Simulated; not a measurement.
# BaF2, PBE: a self-consistent calculation at fixed positions

Program: an electronic-structure code (development build), plane waves with its own PAW datasets. The cell is strained, with displaced atoms. It was generated, and needn't be a real material.

## Input

Lengths are in Å, energies in eV and positions fractional. Keys for the starting density, mixing and convergence are left out.

```yaml
crystal:
  lattice:
    - [-0.021691, 3.092381, 3.009926]
    - [3.118462, -0.069842, 3.058077]
    - [3.076271, 3.098342, -0.027651]
  atoms:
    - { symbol: Ba, position: [0.015669, 0.005815, 0.980548] }
    - { symbol: F, position: [0.255631, 0.23258, 0.252668] }
    - { symbol: F, position: [0.734828, 0.754952, 0.763241] }
kpoints:
  mp_grid: { grid: [5, 5, 5], shift: [0.5, 0.5, 0.0] }
magnetization:
  spin_polarized: false
scf:
  occupations: { method: fermi_dirac, width: 0.0226 }
  lower_state_search: "off"
hamiltonian:
  pseudopotentials: { kind: paw }
  xc: pbe
basis:
  ecutwfc: 420
```

## Result

- Free energy: -7572.3524 eV per cell, -2524.1175 eV per atom (its zero depends on the PAW datasets)
- Energy extrapolated to zero smearing: -7572.3524 eV per cell
- Valence electrons: 24
- k-points at the start of the run: 63
- Spin: not polarised

Electrons near each atom are the smooth valence density's integral over a sphere (radii in Å: Ba 1.40, F 0.96). The spheres may overlap, only waves up to 11 Å⁻¹ are summed, and the values aren't ionic charges.

| Atom | Electrons |
|---|---|
| Ba 1 | 7.38 |
| F 2 | 6.71 |
| F 3 | 6.71 |

Long-wave Fourier components of the smooth valence density, as its integral over the cell times exp(-iG·r), in electrons:

| h k l | d, Å | Re | Im |
|---|---|---|---|
| 0 1 0 | 3.635 | 5.57 | -0.13 |
| 0 0 1 | 3.571 | 4.98 | 0.53 |
| 1 0 0 | 3.560 | 3.78 | -0.46 |
| 1 1 1 | 3.528 | 4.08 | -0.06 |
| 1 0 1 | 3.129 | -7.65 | 0.32 |
| 0 1 1 | 3.108 | -7.61 | 0.44 |
| 1 1 0 | 3.047 | -7.67 | -1.26 |
| 1 -1 0 | 2.228 | 10.5 | -0.18 |
| 0 1 -1 | 2.210 | 10.3 | 0.55 |
| 1 1 2 | 2.183 | 10.2 | -0.11 |
| 1 2 1 | 2.183 | 10.2 | 0.43 |
| 1 0 -1 | 2.169 | 10.0 | 0.38 |
| 2 1 1 | 2.157 | 10.0 | 0.27 |
| 1 -1 1 | 1.906 | -0.05 | 0.09 |

This state isn't known to be the ground state.
